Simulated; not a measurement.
# H4Li4As8, r2SCAN: a self-consistent calculation at fixed positions

Program: an electronic-structure code (development build), plane waves with its own PAW datasets. The cell is a known structure type with other elements put in, at an estimated volume. It was generated, and needn't be a real material.

## Input

Lengths are in Å, energies in eV and positions fractional. Keys for the starting density, mixing and convergence are left out.

```yaml
crystal:
  lattice:
    - [0.0, 6.19712, 0.0]
    - [6.19712, 0.0, 0.0]
    - [3.09856, 3.09856, -6.283138]
  atoms:
    - { symbol: H, position: [0.641, 0.653, 0.226] }
    - { symbol: H, position: [0.347, 0.867, 0.774] }
    - { symbol: H, position: [0.133, 0.121, 0.226] }
    - { symbol: H, position: [0.879, 0.359, 0.774] }
    - { symbol: Li, position: [0.503, 0.003, 0.994] }
    - { symbol: Li, position: [0.997, 0.497, 0.006] }
    - { symbol: As, position: [0.512458, 0.48672, 0.237793] }
    - { symbol: As, position: [0.51328, 0.750251, 0.762207] }
    - { symbol: As, position: [0.249749, 0.275487, 0.237793] }
    - { symbol: As, position: [0.724513, 0.487542, 0.762207] }
    - { symbol: As, position: [0.623865, 0.565042, 0.411055] }
    - { symbol: As, position: [0.434958, 0.034921, 0.588945] }
    - { symbol: As, position: [0.965079, 0.023903, 0.411055] }
    - { symbol: As, position: [0.976097, 0.376135, 0.588945] }
    - { symbol: Li, position: [0.0, 0.0, 0.0] }
    - { symbol: Li, position: [0.25, 0.75, 0.5] }
kpoints:
  mp_grid: { grid: [3, 3, 3], shift: [0.0, 0.0, 0.0] }
magnetization:
  spin_polarized: false
scf:
  occupations: { method: tetrahedron }
  lower_state_search: "off"
hamiltonian:
  pseudopotentials: { kind: paw }
  xc: r2scan
basis:
  ecutwfc: 500
```

## Result

- Free energy: -39767.1735 eV per cell, -2485.4483 eV per atom (its zero depends on the PAW datasets)
- Valence electrons: 136
- k-points at the start of the run: 6
- Spin: not polarised

Electrons near each atom are the smooth valence density's integral over a sphere (radii in Å: H 0.66, Li 1.40, As 1.40). The spheres may overlap, only waves up to 11 Å⁻¹ are summed, and the values aren't ionic charges.

| Atom | Electrons |
|---|---|
| H 1 | 1.28 |
| H 2 | 1.28 |
| H 3 | 1.28 |
| H 4 | 1.28 |
| Li 5 | 2.46 |
| Li 6 | 2.46 |
| As 7 | 15.60 |
| As 8 | 15.60 |
| As 9 | 15.60 |
| As 10 | 15.60 |
| As 11 | 15.20 |
| As 12 | 15.20 |
| As 13 | 15.20 |
| As 14 | 15.20 |
| Li 15 | 2.34 |
| Li 16 | 2.91 |

Long-wave Fourier components of the smooth valence density, as its integral over the cell times exp(-iG·r), in electrons:

| h k l | d, Å | Re | Im |
|---|---|---|---|
| 0 0 1 | 6.283 | -36.3 | 0.00 |
| 0 1 0 | 5.558 | -21.5 | -8.36 |
| 0 1 1 | 5.558 | -21.5 | 8.36 |
| 1 0 0 | 5.558 | -21.5 | 8.36 |
| 1 0 1 | 5.558 | -21.5 | -8.36 |
| 1 1 1 | 4.382 | 24.8 | 0.00 |
| 1 -1 0 | 4.382 | 24.8 | 0.00 |
| 1 1 0 | 3.594 | -0.37 | -43.8 |
| 1 1 2 | 3.594 | -0.37 | 43.8 |
| 1 -1 1 | 3.594 | -0.37 | -43.8 |
| 1 -1 -1 | 3.594 | -0.37 | 43.8 |
| 0 1 2 | 3.470 | 11.5 | -1.01 |
| 0 1 -1 | 3.470 | 11.5 | 1.01 |
| 1 0 2 | 3.470 | 11.5 | 1.01 |

This state isn't known to be the ground state.
